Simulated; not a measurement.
# Th2Co4, PBE: a self-consistent calculation at fixed positions

Program: an electronic-structure code (development build), plane waves with its own PAW datasets. The cell is strained, with displaced atoms. It was generated, and needn't be a real material.

## Input

Lengths are in Å, energies in eV and positions fractional. Keys for the starting density, mixing and convergence are left out.

```yaml
crystal:
  lattice:
    - [-1.994103, 2.015194, 4.857105]
    - [4.000258, 0.012563, -0.00021]
    - [2.019229, 6.046913, -4.847316]
  atoms:
    - { symbol: Th, position: [0.043445, 0.992055, 0.989062] }
    - { symbol: Th, position: [0.478949, 0.992495, 0.487067] }
    - { symbol: Co, position: [0.122477, 0.246792, 0.638244] }
    - { symbol: Co, position: [0.63169, 0.26548, 0.143351] }
    - { symbol: Co, position: [0.397545, 0.732614, 0.861749] }
    - { symbol: Co, position: [0.839971, 0.746719, 0.389569] }
kpoints:
  mp_grid: { grid: [4, 5, 3], shift: [0.0, 0.5, 0.0] }
magnetization:
  spin_polarized: false
scf:
  occupations: { method: fermi_dirac }
  lower_state_search: "off"
hamiltonian:
  pseudopotentials: { kind: paw }
  xc: pbe
basis:
  ecutwfc: 420
```

## Result

- Free energy: -46967.1464 eV per cell, -7827.8577 eV per atom (its zero depends on the PAW datasets)
- Energy extrapolated to zero smearing: -46966.8770 eV per cell
- Valence electrons: 92
- k-points at the start of the run: 31
- Spin: not polarised

Electrons near each atom are the smooth valence density's integral over a sphere (radii in Å: Th 1.40, Co 1.39). The spheres may overlap, only waves up to 11 Å⁻¹ are summed, and the values aren't ionic charges.

| Atom | Electrons |
|---|---|
| Th 1 | 8.45 |
| Th 2 | 8.47 |
| Co 3 | 16.22 |
| Co 4 | 16.17 |
| Co 5 | 16.23 |
| Co 6 | 16.19 |

Long-wave Fourier components of the smooth valence density, as its integral over the cell times exp(-iG·r), in electrons:

| h k l | d, Å | Re | Im |
|---|---|---|---|
| 0 0 1 | 7.439 | -2.39 | 1.58 |
| 1 0 0 | 5.053 | -3.66 | 1.23 |
| 1 0 -1 | 4.854 | -44.6 | -6.08 |
| 1 0 1 | 3.726 | 14.8 | -0.04 |
| 0 0 2 | 3.720 | 5.48 | 1.79 |
| 1 -1 -1 | 3.699 | 14.4 | -3.17 |
| 0 1 0 | 3.698 | 7.93 | 0.47 |
| 0 1 1 | 3.533 | -3.60 | -1.14 |
| 1 -1 0 | 3.516 | 4.75 | 1.57 |
| 1 0 -2 | 3.495 | 5.99 | 5.07 |
| 1 -1 -2 | 3.140 | 7.42 | -7.39 |
| 0 1 -1 | 3.127 | 0.13 | -1.50 |
| 0 1 2 | 2.848 | -40.7 | 5.76 |
| 1 -1 1 | 2.830 | -41.7 | 2.22 |

This state isn't known to be the ground state.
